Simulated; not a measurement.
# La3HIn, a composed functional: a self-consistent calculation at fixed positions

Program: an electronic-structure code (development build), plane waves with its own PAW datasets. The cell is a known structure type with other elements put in, then strained and with its atoms displaced. It was generated, and needn't be a real material.

## Input

Lengths are in Å, energies in eV and positions fractional. Keys for the starting density, mixing and convergence are left out.

```yaml
crystal:
  lattice:
    - [5.077163, 0.032053, -0.100519]
    - [0.032053, 4.992342, 0.146981]
    - [-0.100519, 0.146981, 5.071454]
  atoms:
    - { symbol: La, position: [0.44472, 0.474055, 0.968174] }
    - { symbol: La, position: [0.052715, 0.44288, 0.46664] }
    - { symbol: La, position: [0.500072, 0.994489, 0.518617] }
    - { symbol: H, position: [0.568398, 0.402978, 0.454226] }
    - { symbol: In, position: [0.994927, 0.031754, 0.096545] }
kpoints:
  mp_grid: { grid: [2, 3, 2], shift: [0, 0, 0] }
magnetization:
  spin_polarized: false
scf:
  occupations: { method: gaussian, width: 0.0349 }
hamiltonian:
  pseudopotentials: { kind: paw }
  xc:
    exchange: pbe
    correlation: pbe
    exx: { coeff: 0.475, omega: 0.179 }
basis:
  ecutwfc: 420
```

## Result

The hybrid ran on the mesh above. Its free energy and density were then corrected to a 4×4×4 mesh, by adding the change that a PBE run showed between the two meshes.

- Free energy: -24397.7093 eV per cell, -4879.5419 eV per atom (its zero depends on the PAW datasets)
- Valence electrons: 47
- k-points at the start of the run: 8
- Spin: not polarised

Electrons near each atom are the smooth valence density's integral over a sphere (radii in Å: La 1.40, H 0.66, In 1.40). The spheres may overlap, only waves up to 11 Å⁻¹ are summed, and the values aren't ionic charges.

| Atom | Electrons |
|---|---|
| La 1 | 8.27 |
| La 2 | 8.36 |
| La 3 | 8.31 |
| H 4 | 0.68 |
| In 5 | 11.59 |

Long-wave Fourier components of the smooth valence density, as its integral over the cell times exp(-iG·r), in electrons:

| h k l | d, Å | Re | Im |
|---|---|---|---|
| 1 0 0 | 5.074 | 2.49 | -4.27 |
| 0 0 1 | 5.062 | 0.58 | -5.59 |
| 0 1 0 | 4.986 | 2.95 | -6.18 |
| 0 1 1 | 3.661 | 0.82 | -4.35 |
| 1 0 -1 | 3.658 | 3.18 | 7.32 |
| 1 1 0 | 3.582 | 3.57 | 0.89 |
| 1 -1 0 | 3.531 | 4.83 | 5.53 |
| 1 0 1 | 3.514 | 3.73 | -7.31 |
| 0 1 -1 | 3.452 | 3.65 | 3.83 |
| 1 -1 -1 | 2.995 | 15.0 | 3.51 |
| 1 1 1 | 2.943 | 14.9 | -2.60 |
| 1 1 -1 | 2.905 | 16.7 | 4.09 |
| 1 -1 1 | 2.806 | 15.8 | -2.93 |
| 2 0 0 | 2.537 | 14.0 | 0.13 |

This state isn't known to be the ground state.
